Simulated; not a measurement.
# Ba2Mn2Bi2F2, PBE with spin-orbit coupling: a self-consistent calculation at fixed positions

Program: an electronic-structure code (development build), plane waves with its own PAW datasets. The cell is a known structure type with other elements put in, then strained and with its atoms displaced. It was generated, and needn't be a real material.

## Input

Lengths are in Å, energies in eV and positions fractional. Keys for the starting density, mixing and convergence are left out.

```yaml
crystal:
  lattice:
    - [4.437475, 0.083427, -0.05632]
    - [0.083427, 4.455247, -0.036475]
    - [-0.128076, -0.082948, 10.152907]
  atoms:
    - { symbol: Ba, position: [0.332175, 0.226724, 0.319122] }
    - { symbol: Ba, position: [0.741985, 0.760303, 0.682847] }
    - { symbol: Mn, position: [0.247873, 0.774054, 0.977226] }
    - { symbol: Mn, position: [0.790429, 0.206783, 0.969612] }
    - { symbol: Bi, position: [0.775123, 0.785856, 0.137422] }
    - { symbol: Bi, position: [0.23195, 0.286233, 0.863667] }
    - { symbol: F, position: [0.236755, 0.747939, 0.506619] }
    - { symbol: F, position: [0.692859, 0.158883, 0.498637] }
kpoints:
  mp_grid: { grid: [4, 4, 2], shift: [0.0, 0.0, 0.5] }
magnetization:
  noncollinear: true
  spin_orbit: true
scf:
  occupations: { method: fermi_dirac, width: 0.0938 }
hamiltonian:
  pseudopotentials: { kind: paw_fr }
  xc: pbe
basis:
  ecutwfc: 420
```

## Result

- Free energy: -46202.9736 eV per cell, -5775.3717 eV per atom (its zero depends on the PAW datasets)
- Energy extrapolated to zero smearing: -46202.8296 eV per cell
- Valence electrons: 94
- k-points at the start of the run: 16
- Spin: spinor wavefunctions, with every site's spin moment under 0.01 μB

Electrons near each atom are the smooth valence density's integral over a sphere (radii in Å: Ba 1.40, Mn 1.40, Bi 1.40, F 0.96). The spheres may overlap, only waves up to 11 Å⁻¹ are summed, and the values aren't ionic charges.

| Atom | Electrons |
|---|---|
| Ba 1 | 7.35 |
| Ba 2 | 7.34 |
| Mn 3 | 14.54 |
| Mn 4 | 14.65 |
| Bi 5 | 13.07 |
| Bi 6 | 13.34 |
| F 7 | 6.65 |
| F 8 | 6.69 |

Long-wave Fourier components of the smooth valence density, as its integral over the cell times exp(-iG·r), in electrons:

| h k l | d, Å | Re | Im |
|---|---|---|---|
| 0 0 1 | 10.149 | 25.7 | 5.03 |
| 0 0 2 | 5.075 | 25.8 | 8.22 |
| 0 1 0 | 4.452 | 9.91 | 1.47 |
| 1 0 0 | 4.434 | 1.44 | -0.09 |
| 0 1 -1 | 4.101 | -4.71 | 2.45 |
| 1 0 -1 | 4.101 | 1.57 | -2.84 |
| 0 1 1 | 4.054 | 7.14 | -3.69 |
| 1 0 1 | 4.027 | 14.2 | 2.00 |
| 0 0 3 | 3.383 | 0.34 | 11.3 |
| 1 0 -2 | 3.381 | -19.5 | -0.86 |
| 0 1 -2 | 3.373 | -17.9 | 3.31 |
| 0 1 2 | 3.321 | 31.3 | -0.69 |
| 1 0 2 | 3.299 | 23.5 | -2.27 |
| 1 1 0 | 3.202 | 6.93 | 9.51 |

A later search on this cell and these settings reached a state 211 meV per atom lower, so the state above isn't the ground state.
